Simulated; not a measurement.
# Gd2O6H6, PBE: a self-consistent calculation at fixed positions

Program: an electronic-structure code (development build), plane waves with its own PAW datasets. The cell is disordered. It was generated, and needn't be a real material.

## Input

Lengths are in Å, energies in eV and positions fractional. Keys for the starting density, mixing and convergence are left out.

```yaml
crystal:
  lattice:
    - [5.792043, 0.029704, 0.402342]
    - [0.274628, 4.79478, -0.004738]
    - [-0.399441, 0.279447, 5.012161]
  atoms:
    - { symbol: Gd, position: [0.159404, 0.786043, 0.214382] }
    - { symbol: Gd, position: [0.344953, 0.258932, 0.707143] }
    - { symbol: O, position: [0.744551, 0.932367, 0.732585] }
    - { symbol: O, position: [0.963974, 0.295278, 0.331949] }
    - { symbol: O, position: [0.726227, 0.561264, 0.705751] }
    - { symbol: O, position: [0.699919, 0.89568, 0.35362] }
    - { symbol: O, position: [0.748203, 0.615254, 0.053746] }
    - { symbol: O, position: [0.635735, 0.513296, 0.369992] }
    - { symbol: H, position: [0.689634, 0.313454, 0.988573] }
    - { symbol: H, position: [0.491656, 0.390425, 0.145179] }
    - { symbol: H, position: [0.000495, 0.389475, 0.990603] }
    - { symbol: H, position: [0.610274, 0.986978, 0.026454] }
    - { symbol: H, position: [0.921891, 0.04769, 0.533481] }
    - { symbol: H, position: [0.112103, 0.71566, 0.719368] }
kpoints:
  mp_grid: { grid: [3, 4, 4], shift: [0.0, 0.0, 0.5] }
magnetization:
  spin_polarized: false
scf:
  occupations: { method: fermi_dirac }
  lower_state_search: "off"
hamiltonian:
  pseudopotentials: { kind: paw }
  xc: pbe
basis:
  ecutwfc: 420
```

## Result

- Free energy: -22128.9857 eV per cell, -1580.6418 eV per atom (its zero depends on the PAW datasets)
- Energy extrapolated to zero smearing: -22128.0946 eV per cell
- Valence electrons: 78
- k-points at the start of the run: 24
- Spin: not polarised

Electrons near each atom are the smooth valence density's integral over a sphere (radii in Å: Gd 1.40, O 0.95, H 0.66). The spheres may overlap, only waves up to 11 Å⁻¹ are summed, and the values aren't ionic charges.

| Atom | Electrons |
|---|---|
| Gd 1 | 15.70 |
| Gd 2 | 15.74 |
| O 3 | 5.37 |
| O 4 | 5.41 |
| O 5 | 5.36 |
| O 6 | 5.34 |
| O 7 | 5.42 |
| O 8 | 5.37 |
| H 9 | 0.49 |
| H 10 | 0.56 |
| H 11 | 0.49 |
| H 12 | 0.48 |
| H 13 | 0.49 |
| H 14 | 0.58 |

Long-wave Fourier components of the smooth valence density, as its integral over the cell times exp(-iG·r), in electrons:

| h k l | d, Å | Re | Im |
|---|---|---|---|
| 1 0 0 | 5.794 | -0.79 | 3.14 |
| 0 0 1 | 5.029 | -5.20 | -3.97 |
| 0 1 0 | 4.787 | -4.53 | 4.64 |
| 1 0 -1 | 3.823 | 3.34 | 11.5 |
| 1 1 0 | 3.810 | -4.99 | 3.05 |
| 1 0 1 | 3.774 | 2.58 | -15.3 |
| 1 -1 0 | 3.582 | 10.7 | -12.3 |
| 0 1 1 | 3.558 | 16.4 | 6.78 |
| 0 1 -1 | 3.383 | -18.3 | 7.02 |
| 1 1 1 | 3.084 | -6.28 | -18.7 |
| 1 1 -1 | 2.991 | 10.3 | 18.1 |
| 1 -1 -1 | 2.983 | -6.19 | -21.2 |
| 2 0 0 | 2.897 | -19.1 | -7.44 |
| 1 -1 1 | 2.856 | -3.94 | 10.6 |

This state isn't known to be the ground state.
